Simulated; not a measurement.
# RbSbSe3, PBE: a self-consistent calculation at fixed positions

Program: an electronic-structure code (development build), plane waves with its own PAW datasets. The cell is a known structure type with other elements put in, at an estimated volume. It was generated, and needn't be a real material.

## Input

Lengths are in Å, energies in eV and positions fractional. Keys for the starting density, mixing and convergence are left out.

```yaml
crystal:
  lattice:
    - [5.141824, 0.0, 0.0]
    - [0.0, 5.141824, 0.0]
    - [0.0, 0.0, 5.141824]
  atoms:
    - { symbol: Rb, position: [0.0, 0.0, 0.0] }
    - { symbol: Sb, position: [0.5, 0.5, 0.5] }
    - { symbol: Se, position: [0.0, 0.5, 0.5] }
    - { symbol: Se, position: [0.5, 0.0, 0.5] }
    - { symbol: Se, position: [0.5, 0.5, 0.0] }
kpoints:
  mp_grid: { grid: [4, 4, 4], shift: [0.0, 0.0, 0.0] }
magnetization:
  spin_polarized: false
scf:
  occupations: { method: methfessel_paxton, width: 0.0799 }
  lower_state_search: "off"
hamiltonian:
  pseudopotentials: { kind: paw }
  xc: pbe
basis:
  ecutwfc: 420
```

## Result

- Free energy: -26159.9290 eV per cell, -5231.9858 eV per atom (its zero depends on the PAW datasets)
- Energy extrapolated to zero smearing: -26159.9294 eV per cell
- Valence electrons: 72
- k-points at the start of the run: 10
- Spin: not polarised

Electrons near each atom are the smooth valence density's integral over a sphere (radii in Å: Rb 1.40, Sb 1.40, Se 1.40). The spheres may overlap, only waves up to 11 Å⁻¹ are summed, and the values aren't ionic charges.

| Atom | Electrons |
|---|---|
| Rb 1 | 7.44 |
| Sb 2 | 13.29 |
| Se 3 | 15.05 |
| Se 4 | 15.05 |
| Se 5 | 15.05 |

Long-wave Fourier components of the smooth valence density, as its integral over the cell times exp(-iG·r), in electrons:

| h k l | d, Å | Re | Im |
|---|---|---|---|
| 0 0 1 | 5.142 | -19.2 | 0.00 |
| 0 1 0 | 5.142 | -19.2 | 0.00 |
| 1 0 0 | 5.142 | -19.2 | 0.00 |
| 0 1 1 | 3.636 | 2.97 | 0.00 |
| 0 1 -1 | 3.636 | 2.97 | 0.00 |
| 1 0 1 | 3.636 | 2.97 | 0.00 |
| 1 0 -1 | 3.636 | 2.97 | 0.00 |
| 1 1 0 | 3.636 | 2.97 | 0.00 |
| 1 -1 0 | 3.636 | 2.97 | 0.00 |
| 1 1 1 | 2.969 | 27.8 | 0.00 |
| 1 1 -1 | 2.969 | 27.8 | 0.00 |
| 1 -1 1 | 2.969 | 27.8 | 0.00 |
| 1 -1 -1 | 2.969 | 27.8 | 0.00 |
| 0 0 2 | 2.571 | 40.2 | 0.00 |

This state isn't known to be the ground state.
